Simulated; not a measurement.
# Cu4Sr2O6, a composed functional: a self-consistent calculation at fixed positions

Program: an electronic-structure code (development build), plane waves with its own PAW datasets. The cell is strained, with displaced atoms. It was generated, and needn't be a real material.

## Input

Lengths are in Å, energies in eV and positions fractional. Keys for the starting density, mixing and convergence are left out.

```yaml
crystal:
  lattice:
    - [3.848267, 0.063185, -0.039033]
    - [0.172802, 10.633944, -0.157698]
    - [-0.03296, -0.048691, 3.373894]
  atoms:
    - { symbol: Cu, position: [0.733883, 0.062407, 0.235344] }
    - { symbol: Cu, position: [0.732358, 0.434453, 0.220429] }
    - { symbol: Cu, position: [0.201877, 0.9324, 0.748005] }
    - { symbol: Cu, position: [0.226761, 0.565098, 0.724593] }
    - { symbol: Sr, position: [0.259379, 0.261769, 0.770269] }
    - { symbol: Sr, position: [0.739687, 0.759852, 0.237932] }
    - { symbol: O, position: [0.252345, 0.072877, 0.25593] }
    - { symbol: O, position: [0.254831, 0.43357, 0.265695] }
    - { symbol: O, position: [0.753182, 0.929541, 0.74033] }
    - { symbol: O, position: [0.74262, 0.575506, 0.768613] }
    - { symbol: O, position: [0.753532, 0.240791, 0.513129] }
    - { symbol: O, position: [0.258729, 0.748396, 0.494514] }
kpoints:
  mp_grid: { grid: [5, 2, 5], shift: [0.0, 0.0, 0.5] }
magnetization:
  spin_polarized: false
scf:
  occupations: { method: methfessel_paxton, width: 0.1918 }
  lower_state_search: "off"
hamiltonian:
  pseudopotentials: { kind: paw }
  xc: { exchange: r2scan, correlation: pbe }
basis:
  ecutwfc: 500
```

## Result

- Free energy: -37041.7861 eV per cell, -3086.8155 eV per atom (its zero depends on the PAW datasets)
- Energy extrapolated to zero smearing: -37041.7819 eV per cell
- Valence electrons: 132
- k-points at the start of the run: 26
- Spin: not polarised

Electrons near each atom are the smooth valence density's integral over a sphere (radii in Å: Cu 1.40, Sr 1.40, O 0.95). The spheres may overlap, only waves up to 11 Å⁻¹ are summed, and the values aren't ionic charges.

| Atom | Electrons |
|---|---|
| Cu 1 | 18.87 |
| Cu 2 | 18.76 |
| Cu 3 | 19.08 |
| Cu 4 | 18.86 |
| Sr 5 | 8.49 |
| Sr 6 | 8.53 |
| O 7 | 5.70 |
| O 8 | 5.76 |
| O 9 | 5.80 |
| O 10 | 5.71 |
| O 11 | 5.74 |
| O 12 | 5.76 |

Long-wave Fourier components of the smooth valence density, as its integral over the cell times exp(-iG·r), in electrons:

| h k l | d, Å | Re | Im |
|---|---|---|---|
| 0 1 0 | 10.626 | 0.18 | 0.74 |
| 0 2 0 | 5.313 | 34.6 | 1.59 |
| 1 0 0 | 3.846 | 2.41 | 0.72 |
| 1 1 0 | 3.655 | 17.0 | 5.73 |
| 1 -1 0 | 3.580 | -11.7 | -1.74 |
| 0 3 0 | 3.542 | -0.48 | 0.49 |
| 0 0 1 | 3.372 | -7.40 | 0.31 |
| 0 1 -1 | 3.241 | 21.0 | -1.84 |
| 0 1 1 | 3.188 | -20.9 | -3.23 |
| 1 2 0 | 3.164 | 2.79 | 2.48 |
| 1 -2 0 | 3.069 | 2.71 | -0.91 |
| 0 2 -1 | 2.885 | 8.99 | 3.46 |
| 0 2 1 | 2.811 | 8.22 | 1.43 |
| 0 4 0 | 2.657 | 8.79 | -0.90 |

This state isn't known to be the ground state.
